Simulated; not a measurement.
# Ag4Be7, PBE: a self-consistent calculation at fixed positions

Program: an electronic-structure code (development build), plane waves with its own PAW datasets. The cell is a crystal's, with a point defect. It was generated, and needn't be a real material.

## Input

Lengths are in Å, energies in eV and positions fractional. Keys for the starting density, mixing and convergence are left out.

```yaml
crystal:
  lattice:
    - [-3.193014, -0.001632, 3.193657]
    - [3.195708, 0.004209, 3.196351]
    - [0.005841, 6.376072, 0.002577]
  atoms:
    - { symbol: Ag, position: [0.99601, 0.004007, 0.003474] }
    - { symbol: Ag, position: [0.507467, 0.492721, 0.513998] }
    - { symbol: Ag, position: [0.006562, 0.492666, 0.245152] }
    - { symbol: Ag, position: [0.508557, 0.998361, 0.753156] }
    - { symbol: Be, position: [0.982978, 0.24969, 0.609168] }
    - { symbol: Be, position: [0.492972, 0.753484, 0.113835] }
    - { symbol: Be, position: [0.253295, 0.509476, 0.8767] }
    - { symbol: Be, position: [0.750289, 0.998589, 0.364109] }
    - { symbol: Be, position: [0.258614, 0.997022, 0.373348] }
    - { symbol: Be, position: [0.974452, 0.752584, 0.622994] }
    - { symbol: Be, position: [0.485598, 0.252189, 0.135133] }
kpoints:
  mp_grid: { grid: [4, 4, 3], shift: [0.0, 0.0, 0.0] }
magnetization:
  spin_polarized: false
scf:
  occupations: { method: fermi_dirac }
  lower_state_search: "off"
hamiltonian:
  pseudopotentials: { kind: paw }
  xc: pbe
basis:
  ecutwfc: 420
```

## Result

- Free energy: -31010.0001 eV per cell, -2819.0909 eV per atom (its zero depends on the PAW datasets)
- Energy extrapolated to zero smearing: -31009.9514 eV per cell
- Valence electrons: 90
- k-points at the start of the run: 26
- Spin: not polarised

Electrons near each atom are the smooth valence density's integral over a sphere (radii in Å: Ag 1.40, Be 1.31). The spheres may overlap, only waves up to 11 Å⁻¹ are summed, and the values aren't ionic charges.

| Atom | Electrons |
|---|---|
| Ag 1 | 18.27 |
| Ag 2 | 18.29 |
| Ag 3 | 18.29 |
| Ag 4 | 18.27 |
| Be 5 | 2.02 |
| Be 6 | 2.03 |
| Be 7 | 1.88 |
| Be 8 | 2.15 |
| Be 9 | 2.11 |
| Be 10 | 2.00 |
| Be 11 | 2.06 |

Long-wave Fourier components of the smooth valence density, as its integral over the cell times exp(-iG·r), in electrons:

| h k l | d, Å | Re | Im |
|---|---|---|---|
| 0 0 1 | 6.376 | -0.17 | -0.16 |
| 0 1 0 | 4.520 | 1.27 | -1.57 |
| 1 0 0 | 4.516 | -0.10 | 0.35 |
| 0 1 1 | 3.691 | 25.5 | 25.5 |
| 1 0 -1 | 3.687 | 27.1 | 26.5 |
| 0 1 -1 | 3.684 | 27.4 | -24.6 |
| 1 0 1 | 3.684 | 25.0 | -28.8 |
| 1 1 0 | 3.195 | -0.01 | 1.12 |
| 1 -1 0 | 3.194 | 0.01 | 2.09 |
| 0 0 2 | 3.188 | -0.10 | -3.80 |
| 1 -1 -1 | 2.858 | -0.62 | 1.35 |
| 1 1 1 | 2.857 | -1.36 | 1.22 |
| 1 1 -1 | 2.856 | 0.34 | -0.53 |
| 1 -1 1 | 2.854 | -0.45 | 2.93 |

This state isn't known to be the ground state.
